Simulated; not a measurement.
# AgBr2, PBEsol: a self-consistent calculation at fixed positions

Program: an electronic-structure code (development build), plane waves with its own PAW datasets. The cell is a known structure type with other elements put in, at an estimated volume. It was generated, and needn't be a real material.

## Input

Lengths are in Å, energies in eV and positions fractional. Keys for the starting density, mixing and convergence are left out.

```yaml
crystal:
  lattice:
    - [3.904917, 0.0, 0.0]
    - [-1.952459, 3.381763, 0.0]
    - [-1.952459, 1.127254, 6.377628]
  atoms:
    - { symbol: Ag, position: [0.0, 0.0, 0.0] }
    - { symbol: Br, position: [0.25, 0.75, 0.75] }
    - { symbol: Br, position: [0.75, 0.25, 0.25] }
kpoints:
  mp_grid: { grid: [5, 5, 3], shift: [0.0, 0.0, 0.5] }
magnetization:
  spin_polarized: false
scf:
  occupations: { method: fermi_dirac }
  lower_state_search: "off"
hamiltonian:
  pseudopotentials: { kind: paw }
  xc: pbesol
basis:
  ecutwfc: 420
```

## Result

- Free energy: -12995.7238 eV per cell, -4331.9079 eV per atom (its zero depends on the PAW datasets)
- Energy extrapolated to zero smearing: -12995.6504 eV per cell
- Valence electrons: 33
- k-points at the start of the run: 24
- Spin: not polarised

Electrons near each atom are the smooth valence density's integral over a sphere (radii in Å: Ag 1.40, Br 1.40). The spheres may overlap, only waves up to 11 Å⁻¹ are summed, and the values aren't ionic charges.

| Atom | Electrons |
|---|---|
| Ag 1 | 17.89 |
| Br 2 | 5.96 |
| Br 3 | 5.96 |

Long-wave Fourier components of the smooth valence density, as its integral over the cell times exp(-iG·r), in electrons:

| h k l | d, Å | Re | Im |
|---|---|---|---|
| 0 0 1 | 6.378 | 17.1 | 0.00 |
| 1 0 0 | 3.330 | 13.5 | 0.00 |
| 0 1 0 | 3.330 | 13.5 | 0.00 |
| 1 -1 -1 | 3.330 | 13.5 | 0.00 |
| 0 0 2 | 3.189 | 6.90 | 0.00 |
| 1 0 -1 | 3.188 | 6.86 | 0.00 |
| 0 1 1 | 3.188 | 6.86 | 0.00 |
| 1 -1 0 | 3.188 | 6.86 | 0.00 |
| 1 0 1 | 2.761 | 16.5 | 0.00 |
| 0 1 -1 | 2.761 | 16.5 | 0.00 |
| 1 -1 -2 | 2.761 | 16.5 | 0.00 |
| 0 1 2 | 2.534 | 10.9 | 0.00 |
| 1 0 -2 | 2.534 | 10.9 | 0.00 |
| 1 -1 1 | 2.534 | 10.9 | 0.00 |

This state isn't known to be the ground state.
